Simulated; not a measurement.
# Cu5As4, PBE: a self-consistent calculation at fixed positions

Program: an electronic-structure code (development build), plane waves with its own PAW datasets. The cell is a known structure type with other elements put in, then strained and with its atoms displaced. It was generated, and needn't be a real material.

## Input

Lengths are in Å, energies in eV and positions fractional. Keys for the starting density, mixing and convergence are left out.

```yaml
crystal:
  lattice:
    - [0.016842, -0.017629, 3.322041]
    - [4.880082, -4.863311, 1.710258]
    - [4.756168, 4.756238, -1.662146]
  atoms:
    - { symbol: Cu, position: [0.991858, 0.003729, 0.987878] }
    - { symbol: As, position: [0.293696, 0.764161, 0.306208] }
    - { symbol: As, position: [0.073967, 0.67706, 0.761584] }
    - { symbol: As, position: [0.704862, 0.23481, 0.672904] }
    - { symbol: As, position: [0.921869, 0.357042, 0.219512] }
    - { symbol: Cu, position: [0.400726, 0.926933, 0.687451] }
    - { symbol: Cu, position: [0.337564, 0.342177, 0.929454] }
    - { symbol: Cu, position: [0.63421, 0.068419, 0.328287] }
    - { symbol: Cu, position: [0.708385, 0.67527, 0.063315] }
kpoints:
  mp_grid: { grid: [6, 3, 3], shift: [0.0, 0.5, 0.0] }
magnetization:
  spin_polarized: false
scf:
  occupations: { method: fermi_dirac }
  lower_state_search: "off"
hamiltonian:
  pseudopotentials: { kind: paw }
  xc: pbe
basis:
  ecutwfc: 420
```

## Result

- Free energy: -52548.5874 eV per cell, -5838.7319 eV per atom (its zero depends on the PAW datasets)
- Energy extrapolated to zero smearing: -52548.5116 eV per cell
- Valence electrons: 155
- k-points at the start of the run: 28
- Spin: not polarised

Electrons near each atom are the smooth valence density's integral over a sphere (radii in Å: Cu 1.40, As 1.40). The spheres may overlap, only waves up to 11 Å⁻¹ are summed, and the values aren't ionic charges.

| Atom | Electrons |
|---|---|
| Cu 1 | 18.37 |
| As 2 | 13.99 |
| As 3 | 14.03 |
| As 4 | 13.98 |
| As 5 | 13.94 |
| Cu 6 | 18.58 |
| Cu 7 | 18.58 |
| Cu 8 | 18.36 |
| Cu 9 | 18.69 |

Long-wave Fourier components of the smooth valence density, as its integral over the cell times exp(-iG·r), in electrons:

| h k l | d, Å | Re | Im |
|---|---|---|---|
| 0 1 0 | 6.877 | 20.3 | 2.61 |
| 0 0 1 | 6.726 | 27.6 | 2.34 |
| 0 1 1 | 4.817 | -13.7 | 4.51 |
| 0 1 -1 | 4.800 | -15.2 | -1.26 |
| 0 2 0 | 3.438 | -10.9 | 3.36 |
| 0 0 2 | 3.363 | -18.6 | 0.83 |
| 1 1 0 | 3.150 | 3.59 | 5.35 |
| 1 1 -1 | 3.149 | 7.58 | -1.40 |
| 1 0 -1 | 3.131 | -1.79 | 2.85 |
| 1 0 0 | 3.129 | -6.08 | 5.08 |
| 0 2 1 | 3.066 | -9.17 | 1.27 |
| 0 2 -1 | 3.057 | 10.4 | 4.54 |
| 0 1 2 | 3.025 | 6.61 | 0.29 |
| 0 1 -2 | 3.017 | -12.3 | -7.80 |

This state isn't known to be the ground state.
